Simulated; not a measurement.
# Ca2Hg3S2O2, PBE with spin-orbit coupling: a self-consistent calculation at fixed positions

Program: an electronic-structure code (development build), plane waves with its own PAW datasets. The cell is a known structure type with other elements put in, then strained and with its atoms displaced. It was generated, and needn't be a real material.

## Input

Lengths are in Å, energies in eV and positions fractional. Keys for the starting density, mixing and convergence are left out.

```yaml
crystal:
  lattice:
    - [0.061027, 4.139873, -0.037673]
    - [4.135786, 0.061027, -0.008649]
    - [2.118505, 2.187988, -9.630519]
  atoms:
    - { symbol: Ca, position: [0.597849, 0.594078, 0.814512] }
    - { symbol: Ca, position: [0.404567, 0.407232, 0.179945] }
    - { symbol: Hg, position: [0.000762, 0.999083, 9.6e-05] }
    - { symbol: S, position: [0.170577, 0.168721, 0.656564] }
    - { symbol: S, position: [0.845846, 0.825426, 0.343409] }
    - { symbol: Hg, position: [0.252923, 0.74804, 0.495981] }
    - { symbol: Hg, position: [0.747412, 0.248384, 0.505308] }
    - { symbol: O, position: [0.99861, 0.493165, 0.00066] }
    - { symbol: O, position: [0.498902, 0.998203, 0.998786] }
kpoints:
  mp_grid: { grid: [5, 5, 2], shift: [0.5, 0.5, 0.5] }
magnetization:
  noncollinear: true
  spin_orbit: true
scf:
  occupations: { method: fermi_dirac }
hamiltonian:
  pseudopotentials: { kind: paw_fr }
  xc: pbe
basis:
  ecutwfc: 420
```

## Result

- Free energy: -48134.6182 eV per cell, -5348.2909 eV per atom (its zero depends on the PAW datasets)
- Energy extrapolated to zero smearing: -48134.5562 eV per cell
- Valence electrons: 104
- k-points at the start of the run: 25
- Spin: spinor wavefunctions, with every site's spin moment under 0.01 μB

Electrons near each atom are the smooth valence density's integral over a sphere (radii in Å: Ca 1.40, Hg 1.40, S 1.32, O 0.95). The spheres may overlap, only waves up to 11 Å⁻¹ are summed, and the values aren't ionic charges.

| Atom | Electrons |
|---|---|
| Ca 1 | 8.31 |
| Ca 2 | 8.32 |
| Hg 3 | 19.01 |
| S 4 | 5.44 |
| S 5 | 5.43 |
| Hg 6 | 18.84 |
| Hg 7 | 18.84 |
| O 8 | 5.66 |
| O 9 | 5.66 |

Long-wave Fourier components of the smooth valence density, as its integral over the cell times exp(-iG·r), in electrons:

| h k l | d, Å | Re | Im |
|---|---|---|---|
| 0 0 1 | 9.606 | -5.81 | 0.29 |
| 0 0 2 | 4.803 | 46.6 | -0.60 |
| 1 0 1 | 4.060 | 6.29 | -0.42 |
| 0 1 1 | 4.045 | 8.13 | -0.10 |
| 0 1 0 | 4.039 | 7.37 | 0.05 |
| 1 0 0 | 4.030 | 7.41 | -0.18 |
| 1 0 2 | 3.505 | 9.95 | 0.18 |
| 0 1 2 | 3.479 | 7.34 | -0.04 |
| 0 1 -1 | 3.467 | 8.52 | -0.30 |
| 1 0 -1 | 3.447 | 10.8 | 0.30 |
| 0 0 3 | 3.202 | -9.18 | -0.25 |
| 1 1 1 | 2.969 | -5.15 | -0.57 |
| 1 -1 0 | 2.883 | -5.21 | -0.04 |
| 1 1 2 | 2.849 | 29.1 | -0.08 |

This state isn't known to be the ground state.
